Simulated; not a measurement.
# S8Tl4Au2P2, r2SCAN: a self-consistent calculation at fixed positions

Program: an electronic-structure code (development build), plane waves with its own PAW datasets. The cell is a known structure type with other elements put in, at an estimated volume, with no exact symmetry. It was generated, and needn't be a real material.

## Input

Lengths are in Å, energies in eV and positions fractional. Keys for the starting density, mixing and convergence are left out.

```yaml
crystal:
  lattice:
    - [6.35656455, 0.08831356, 0.10599943]
    - [0.09118552, 6.45085061, -0.10031849]
    - [-0.45536681, -0.14639381, 9.11182133]
  atoms:
    - { symbol: S, position: [0.878984, 0.502712, 0.258667] }
    - { symbol: S, position: [0.118004, 0.972656, 0.768793] }
    - { symbol: S, position: [0.108663, 0.504422, 0.753885] }
    - { symbol: S, position: [0.87984, 0.013262, 0.209389] }
    - { symbol: Tl, position: [0.444243, 0.241601, 0.149972] }
    - { symbol: Tl, position: [0.575378, 0.756125, 0.84817] }
    - { symbol: S, position: [0.299938, 0.249129, 0.509149] }
    - { symbol: S, position: [0.670995, 0.736998, 0.478067] }
    - { symbol: Au, position: [0.019035, 0.502971, 0.003584] }
    - { symbol: Au, position: [0.017956, 0.999705, 0.987532] }
    - { symbol: P, position: [0.296657, 0.213561, 0.708166] }
    - { symbol: P, position: [0.69374, 0.778589, 0.276556] }
    - { symbol: Tl, position: [0.784646, 0.259948, 0.543375] }
    - { symbol: Tl, position: [0.206876, 0.734197, 0.437887] }
    - { symbol: S, position: [0.526705, 0.274451, 0.845578] }
    - { symbol: S, position: [0.457047, 0.750735, 0.155419] }
kpoints:
  mp_grid: { grid: [3, 3, 2], shift: [0.0, 0.0, 0.5] }
magnetization:
  spin_polarized: false
scf:
  occupations: { method: cold, width: 0.0591 }
  lower_state_search: "off"
hamiltonian:
  pseudopotentials: { kind: paw }
  xc: r2scan
basis:
  ecutwfc: 500
```

## Result

- Free energy: -80930.0141 eV per cell, -5058.1259 eV per atom (its zero depends on the PAW datasets)
- Energy extrapolated to zero smearing: -80930.0141 eV per cell
- Valence electrons: 148
- k-points at the start of the run: 9
- Spin: not polarised

Electrons near each atom are the smooth valence density's integral over a sphere (radii in Å: S 1.32, Tl 1.40, Au 1.40, P 1.39). The spheres may overlap, only waves up to 11 Å⁻¹ are summed, and the values aren't ionic charges.

| Atom | Electrons |
|---|---|
| S 1 | 5.45 |
| S 2 | 5.78 |
| S 3 | 5.41 |
| S 4 | 5.63 |
| Tl 5 | 11.17 |
| Tl 6 | 11.16 |
| S 7 | 5.69 |
| S 8 | 5.66 |
| Au 9 | 17.82 |
| Au 10 | 18.17 |
| P 11 | 5.97 |
| P 12 | 6.19 |
| Tl 13 | 11.17 |
| Tl 14 | 11.19 |
| S 15 | 5.59 |
| S 16 | 5.71 |

Long-wave Fourier components of the smooth valence density, as the integral over the cell of the density times exp(-iG·r), in electrons:

| h k l | d, Å | Re | Im |
|---|---|---|---|
| 0 0 1 | 9.115 | 22.4 | -0.62 |
| 0 1 0 | 6.447 | -0.52 | 1.07 |
| 1 0 0 | 6.352 | 17.5 | -3.12 |
| 0 1 -1 | 5.343 | -0.52 | -0.40 |
| 1 0 -1 | 5.293 | 11.6 | -4.52 |
| 0 1 1 | 5.187 | 7.32 | 2.31 |
| 1 0 1 | 5.134 | 20.8 | -1.43 |
| 1 1 0 | 4.586 | -0.95 | 0.53 |
| 0 0 2 | 4.557 | 22.5 | 3.16 |
| 1 -1 0 | 4.465 | -1.33 | -1.14 |
| 1 1 -1 | 4.175 | -17.5 | 1.17 |
| 1 1 1 | 4.024 | -3.00 | 2.07 |
| 1 -1 -1 | 4.012 | 16.9 | -3.50 |
| 1 -1 1 | 4.008 | 7.92 | 3.19 |

This state isn't known to be the ground state.
